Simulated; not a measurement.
# Al4O6, RPBE: a self-consistent calculation at fixed positions

Program: an electronic-structure code (development build), plane waves with its own PAW datasets. The cell is strained, with displaced atoms. It was generated, and needn't be a real material.

## Input

Lengths are in Å, energies in eV and positions fractional. Keys for the starting density, mixing and convergence are left out.

```yaml
crystal:
  lattice:
    - [2.551018, 4.008363, 0.020997]
    - [-2.407617, 3.92557, 0.09143]
    - [-0.111912, -2.58556, 4.258067]
  atoms:
    - { symbol: Al, position: [0.33276, 0.35276, 0.030651] }
    - { symbol: Al, position: [0.154037, 0.143515, 0.429432] }
    - { symbol: Al, position: [0.670338, 0.59863, 0.919515] }
    - { symbol: Al, position: [0.848843, 0.82226, 0.554294] }
    - { symbol: O, position: [0.927601, 0.543191, 0.684699] }
    - { symbol: O, position: [0.257471, 0.935463, 0.80046] }
    - { symbol: O, position: [0.587794, 0.202749, 0.697438] }
    - { symbol: O, position: [0.071177, 0.45827, 0.255241] }
    - { symbol: O, position: [0.760122, 0.015745, 0.230906] }
    - { symbol: O, position: [0.434001, 0.690549, 0.218587] }
kpoints:
  mp_grid: { grid: [5, 5, 4], shift: [0.0, 0.0, 0.5] }
magnetization:
  spin_polarized: false
scf:
  occupations: { method: fermi_dirac }
  lower_state_search: "off"
hamiltonian:
  pseudopotentials: { kind: paw }
  xc: rpbe
basis:
  ecutwfc: 420
```

## Result

- Free energy: -5587.0323 eV per cell, -558.7032 eV per atom (its zero depends on the PAW datasets)
- Energy extrapolated to zero smearing: -5587.0323 eV per cell
- Valence electrons: 48
- k-points at the start of the run: 50
- Spin: not polarised

Electrons near each atom are the smooth valence density's integral over a sphere (radii in Å: Al 1.40, O 0.95). The spheres may overlap, only waves up to 11 Å⁻¹ are summed, and the values aren't ionic charges.

| Atom | Electrons |
|---|---|
| Al 1 | 4.46 |
| Al 2 | 3.51 |
| Al 3 | 3.68 |
| Al 4 | 5.39 |
| O 5 | 6.06 |
| O 6 | 5.86 |
| O 7 | 5.95 |
| O 8 | 5.97 |
| O 9 | 5.87 |
| O 10 | 5.95 |

Long-wave Fourier components of the smooth valence density, as its integral over the cell times exp(-iG·r), in electrons:

| h k l | d, Å | Re | Im |
|---|---|---|---|
| 0 0 1 | 4.293 | -0.66 | -0.71 |
| 1 0 0 | 4.041 | 0.46 | 0.69 |
| 0 1 0 | 3.985 | -0.82 | 1.39 |
| 1 1 -1 | 3.758 | 0.21 | -1.72 |
| 1 0 -1 | 3.576 | -3.21 | -2.57 |
| 1 1 0 | 3.420 | -3.28 | 1.50 |
| 0 1 -1 | 3.419 | -1.71 | -0.54 |
| 0 1 1 | 2.591 | 5.49 | 4.48 |
| 1 0 1 | 2.558 | -0.97 | -2.90 |
| 1 -1 0 | 2.477 | -10.4 | 1.63 |
| 1 1 -2 | 2.465 | -2.82 | -3.05 |
| 2 1 -1 | 2.367 | -9.76 | 0.36 |
| 1 2 -1 | 2.298 | -11.3 | -2.88 |
| 1 0 -2 | 2.216 | -4.80 | -1.05 |

This state isn't known to be the ground state.
